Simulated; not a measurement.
# Ir3Si2Ce, r2SCAN: a self-consistent calculation at fixed positions

Program: an electronic-structure code (development build), plane waves with its own PAW datasets. The cell is a known structure type with other elements put in, then strained and with its atoms displaced. It was generated, and needn't be a real material.

## Input

Lengths are in Å, energies in eV and positions fractional. Keys for the starting density, mixing and convergence are left out.

```yaml
crystal:
  lattice:
    - [2.887802, 4.996635, 0.025446]
    - [-2.971837, 5.045153, 0.043756]
    - [-0.01017, 0.022192, 3.239809]
  atoms:
    - { symbol: Ir, position: [0.498849, 0.490981, 0.475102] }
    - { symbol: Ir, position: [0.512481, 0.002786, 0.497189] }
    - { symbol: Ir, position: [0.016073, 0.491174, 0.496722] }
    - { symbol: Si, position: [0.340523, 0.310678, 0.957249] }
    - { symbol: Si, position: [0.664474, 0.678305, 0.976249] }
    - { symbol: Ce, position: [0.994982, 0.005189, 0.981555] }
kpoints:
  mp_grid: { grid: [4, 4, 6], shift: [0.5, 0.5, 0.5] }
magnetization:
  spin_polarized: false
scf:
  occupations: { method: fermi_dirac }
  lower_state_search: standard
hamiltonian:
  pseudopotentials: { kind: paw }
  xc: r2scan
basis:
  ecutwfc: 500
```

## Result

- Free energy: -43717.7530 eV per cell, -7286.2922 eV per atom (its zero depends on the PAW datasets)
- Energy extrapolated to zero smearing: -43717.6341 eV per cell
- Valence electrons: 71
- k-points at the start of the run: 48
- Spin: not polarised

Electrons near each atom are the smooth valence density's integral over a sphere (radii in Å: Ir 1.40, Si 1.40, Ce 1.40). The spheres may overlap, only waves up to 11 Å⁻¹ are summed, and the values aren't ionic charges.

| Atom | Electrons |
|---|---|
| Ir 1 | 16.37 |
| Ir 2 | 16.58 |
| Ir 3 | 16.43 |
| Si 4 | 4.95 |
| Si 5 | 4.44 |
| Ce 6 | 9.33 |

Long-wave Fourier components of the smooth valence density, as its integral over the cell times exp(-iG·r), in electrons:

| h k l | d, Å | Re | Im |
|---|---|---|---|
| 0 1 0 | 5.097 | -7.74 | -2.18 |
| 1 0 0 | 5.024 | -8.38 | -0.12 |
| 1 1 0 | 5.020 | -8.50 | 2.82 |
| 0 0 1 | 3.240 | -24.4 | -0.86 |
| 1 -1 0 | 2.929 | -3.49 | 1.85 |
| 1 2 0 | 2.927 | -3.47 | 0.00 |
| 2 1 0 | 2.885 | -3.59 | -0.78 |
| 0 1 1 | 2.749 | 12.1 | 2.78 |
| 1 1 1 | 2.739 | 12.0 | -2.78 |
| 1 0 1 | 2.725 | 11.8 | 2.03 |
| 1 0 -1 | 2.721 | 11.7 | -1.20 |
| 0 1 -1 | 2.719 | 11.8 | -0.68 |
| 1 1 -1 | 2.705 | 11.7 | -0.97 |
| 0 2 0 | 2.549 | 27.3 | 1.34 |

This state isn't known to be the ground state.
